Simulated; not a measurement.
# BaEr2CoO5, r2SCAN: a self-consistent calculation at fixed positions

Program: an electronic-structure code (development build), plane waves with its own PAW datasets. The cell is strained, with displaced atoms. It was generated, and needn't be a real material.

## Input

Lengths are in Å, energies in eV and positions fractional. Keys for the starting density, mixing and convergence are left out.

```yaml
crystal:
  lattice:
    - [0.104423, 5.885353, -0.016532]
    - [3.659291, 0.067576, 0.073965]
    - [1.768741, 2.992826, -5.698006]
  atoms:
    - { symbol: Ba, position: [0.990086, 0.985091, 0.003384] }
    - { symbol: Er, position: [0.703285, 0.206887, 0.590275] }
    - { symbol: Er, position: [0.288258, 0.792359, 0.401301] }
    - { symbol: Co, position: [0.495546, 0.499854, 0.008345] }
    - { symbol: O, position: [0.495836, 0.976924, 0.013593] }
    - { symbol: O, position: [0.107293, 0.346661, 0.303059] }
    - { symbol: O, position: [0.578411, 0.336396, 0.305534] }
    - { symbol: O, position: [0.898772, 0.657219, 0.686781] }
    - { symbol: O, position: [0.405544, 0.636008, 0.706413] }
kpoints:
  mp_grid: { grid: [4, 5, 3], shift: [0.0, 0.0, 0.0] }
magnetization:
  spin_polarized: false
scf:
  occupations: { method: cold, width: 0.0758 }
hamiltonian:
  pseudopotentials: { kind: paw }
  xc: r2scan
basis:
  ecutwfc: 500
```

## Result

- Free energy: -38142.9533 eV per cell, -4238.1059 eV per atom (its zero depends on the PAW datasets)
- Energy extrapolated to zero smearing: -38142.9492 eV per cell
- Valence electrons: 101
- k-points at the start of the run: 31
- Spin: not polarised

Electrons near each atom are the smooth valence density's integral over a sphere (radii in Å: Ba 1.40, Er 1.40, Co 1.39, O 0.95). The spheres may overlap, only waves up to 11 Å⁻¹ are summed, and the values aren't ionic charges.

| Atom | Electrons |
|---|---|
| Ba 1 | 7.34 |
| Er 2 | 20.07 |
| Er 3 | 20.16 |
| Co 4 | 17.22 |
| O 5 | 5.86 |
| O 6 | 5.69 |
| O 7 | 5.68 |
| O 8 | 5.68 |
| O 9 | 5.65 |

Long-wave Fourier components of the smooth valence density, as the integral over the cell of the density times exp(-iG·r), in electrons:

| h k l | d, Å | Re | Im |
|---|---|---|---|
| 0 0 1 | 5.723 | -11.1 | -2.26 |
| 1 0 1 | 5.246 | -27.0 | 0.33 |
| 1 0 0 | 5.218 | -24.5 | -1.08 |
| 0 1 0 | 3.523 | -7.07 | 0.71 |
| 0 1 1 | 3.442 | -5.51 | 1.17 |
| 1 0 2 | 3.211 | 12.4 | 3.49 |
| 1 0 -1 | 3.191 | 9.73 | -1.58 |
| 1 1 1 | 3.157 | -16.9 | -1.78 |
| 1 -1 0 | 3.055 | -16.6 | 0.04 |
| 2 0 1 | 2.941 | 30.7 | 1.99 |
| 0 0 2 | 2.862 | 16.4 | -1.51 |
| 1 1 0 | 2.801 | 34.3 | 2.12 |
| 1 -1 1 | 2.738 | 32.7 | 2.39 |
| 1 1 2 | 2.728 | 31.5 | 0.93 |

This state isn't known to be the ground state. Spin polarisation was switched off, and a magnetic state may lie much lower.
